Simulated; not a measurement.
# O6W2, a composed functional: a self-consistent calculation at fixed positions

Program: an electronic-structure code (development build), plane waves with its own PAW datasets. The cell is strained, with displaced atoms. It was generated, and needn't be a real material.

## Input

Lengths are in Å, energies in eV and positions fractional. Keys for the starting density, mixing and convergence are left out.

```yaml
crystal:
  lattice:
    - [5.5975553, 0.02986793, 0.00190169]
    - [0.02986793, 5.55710363, -0.02355785]
    - [0.00128137, -0.01587336, 3.735687]
  atoms:
    - { symbol: O, position: [0.24585997, 0.24218222, 0.48631579] }
    - { symbol: O, position: [0.74747899, 0.74852682, 0.52535429] }
    - { symbol: W, position: [0.24907987, 0.24764152, 0.9396853] }
    - { symbol: W, position: [0.7467415, 0.75061991, 0.04205445] }
    - { symbol: O, position: [0.00095229, 0.98966444, 0.04356308] }
    - { symbol: O, position: [0.4982711, 0.00644009, 0.0056426] }
    - { symbol: O, position: [0.50493025, 0.5250436, 0.01536186] }
    - { symbol: O, position: [0.02422733, 0.50257931, 0.02334169] }
kpoints:
  mp_grid: { grid: [2, 2, 4], shift: [0, 0, 0] }
magnetization:
  spin_polarized: false
scf:
  occupations: { method: fermi_dirac }
hamiltonian:
  pseudopotentials: { kind: paw }
  xc:
    exchange: hjs_pbesol
    correlation: pbesol
    exx: { coeff: 0.285, omega: 0.198 }
basis:
  ecutwfc: 420
```

## Result

The hybrid ran on the mesh above. Its free energy and density were then corrected to a 3×3×5 mesh, by adding the change that a PBEsol run showed between the two meshes.

- Free energy: -23968.0879 eV per cell, -2996.0110 eV per atom (its zero depends on the PAW datasets)
- Valence electrons: 64
- k-points at the start of the run: 12
- Spin: not polarised

Electrons near each atom are the smooth valence density's integral over a sphere (radii in Å: O 0.95, W 1.40). The spheres may overlap, only waves up to 11 Å⁻¹ are summed, and the values aren't ionic charges.

| Atom | Electrons |
|---|---|
| O 1 | 5.94 |
| O 2 | 5.89 |
| W 3 | 13.30 |
| W 4 | 13.25 |
| O 5 | 5.72 |
| O 6 | 5.75 |
| O 7 | 5.74 |
| O 8 | 5.73 |

Long-wave Fourier components of the smooth valence density, as its integral over the cell times exp(-iG·r), in electrons:

| h k l | d, Å | Re | Im |
|---|---|---|---|
| 1 0 0 | 5.597 | -0.14 | -0.74 |
| 0 1 0 | 5.557 | 0.50 | 1.17 |
| 1 1 0 | 3.965 | -28.0 | -0.52 |
| 1 -1 0 | 3.922 | 27.8 | 0.79 |
| 0 0 1 | 3.736 | 26.0 | -1.44 |
| 0 1 -1 | 3.112 | -3.78 | 1.42 |
| 1 0 1 | 3.108 | 3.04 | -1.61 |
| 1 0 -1 | 3.106 | -3.82 | 0.91 |
| 0 1 1 | 3.088 | 3.55 | 0.84 |
| 2 0 0 | 2.799 | -4.54 | -2.26 |
| 0 2 0 | 2.778 | -4.53 | -1.90 |
| 1 1 -1 | 2.726 | -3.77 | 2.26 |
| 1 -1 1 | 2.714 | 3.42 | 1.02 |
| 1 1 1 | 2.711 | -3.51 | -1.40 |

This state isn't known to be the ground state.
